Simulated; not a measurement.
# Ba2Th2O6, PBE: a self-consistent calculation at fixed positions

Program: an electronic-structure code (development build), plane waves with its own PAW datasets. The cell is strained, with displaced atoms. It was generated, and needn't be a real material.

## Input

Lengths are in Å, energies in eV and positions fractional. Keys for the starting density, mixing and convergence are left out.

```yaml
crystal:
  lattice:
    - [8.68241, -0.283963, -0.325177]
    - [-0.141982, 4.403571, 0.085005]
    - [-0.162588, 0.085005, 4.56674]
  atoms:
    - { symbol: Ba, position: [0.989638, 0.993425, 0.004417] }
    - { symbol: Ba, position: [0.484217, 0.979222, 0.989121] }
    - { symbol: Th, position: [0.23434, 0.514076, 0.476618] }
    - { symbol: Th, position: [0.745443, 0.511581, 0.516546] }
    - { symbol: O, position: [0.255083, 0.50573, 0.001149] }
    - { symbol: O, position: [0.75323, 0.496557, 0.006982] }
    - { symbol: O, position: [0.993467, 0.501334, 0.477785] }
    - { symbol: O, position: [0.506891, 0.481133, 0.523396] }
    - { symbol: O, position: [0.247041, 0.002881, 0.500598] }
    - { symbol: O, position: [0.755478, 0.005578, 0.496167] }
kpoints:
  mp_grid: { grid: [2, 4, 4], shift: [0.0, 0.5, 0.5] }
magnetization:
  spin_polarized: false
scf:
  occupations: { method: fermi_dirac }
  lower_state_search: "off"
hamiltonian:
  pseudopotentials: { kind: paw }
  xc: pbe
basis:
  ecutwfc: 420
```

## Result

- Free energy: -41787.1654 eV per cell, -4178.7165 eV per atom (its zero depends on the PAW datasets)
- Energy extrapolated to zero smearing: -41787.1654 eV per cell
- Valence electrons: 80
- k-points at the start of the run: 16
- Spin: not polarised

Electrons near each atom are the smooth valence density's integral over a sphere (radii in Å: Ba 1.40, Th 1.40, O 0.95). The spheres may overlap, only waves up to 11 Å⁻¹ are summed, and the values aren't ionic charges.

| Atom | Electrons |
|---|---|
| Ba 1 | 7.33 |
| Ba 2 | 7.32 |
| Th 3 | 9.08 |
| Th 4 | 9.17 |
| O 5 | 5.71 |
| O 6 | 5.70 |
| O 7 | 5.81 |
| O 8 | 5.76 |
| O 9 | 5.75 |
| O 10 | 5.75 |

Long-wave Fourier components of the smooth valence density, as its integral over the cell times exp(-iG·r), in electrons:

| h k l | d, Å | Re | Im |
|---|---|---|---|
| 1 0 0 | 8.652 | 0.95 | 0.32 |
| 0 0 1 | 4.555 | -13.2 | -0.41 |
| 0 1 0 | 4.395 | -13.2 | 1.28 |
| 2 0 0 | 4.326 | -13.2 | 0.87 |
| 1 0 -1 | 4.155 | 0.47 | 1.48 |
| 1 -1 0 | 4.022 | -0.62 | -0.93 |
| 1 0 1 | 3.918 | -1.87 | -2.81 |
| 1 1 0 | 3.822 | 0.51 | -0.40 |
| 2 0 -1 | 3.255 | 7.33 | 2.12 |
| 0 1 1 | 3.219 | 7.02 | 1.23 |
| 2 -1 0 | 3.185 | 6.88 | 2.48 |
| 1 -1 -1 | 3.116 | -1.09 | 0.10 |
| 0 1 -1 | 3.110 | 6.14 | 0.32 |
| 2 0 1 | 3.031 | 5.79 | 3.19 |

This state isn't known to be the ground state.
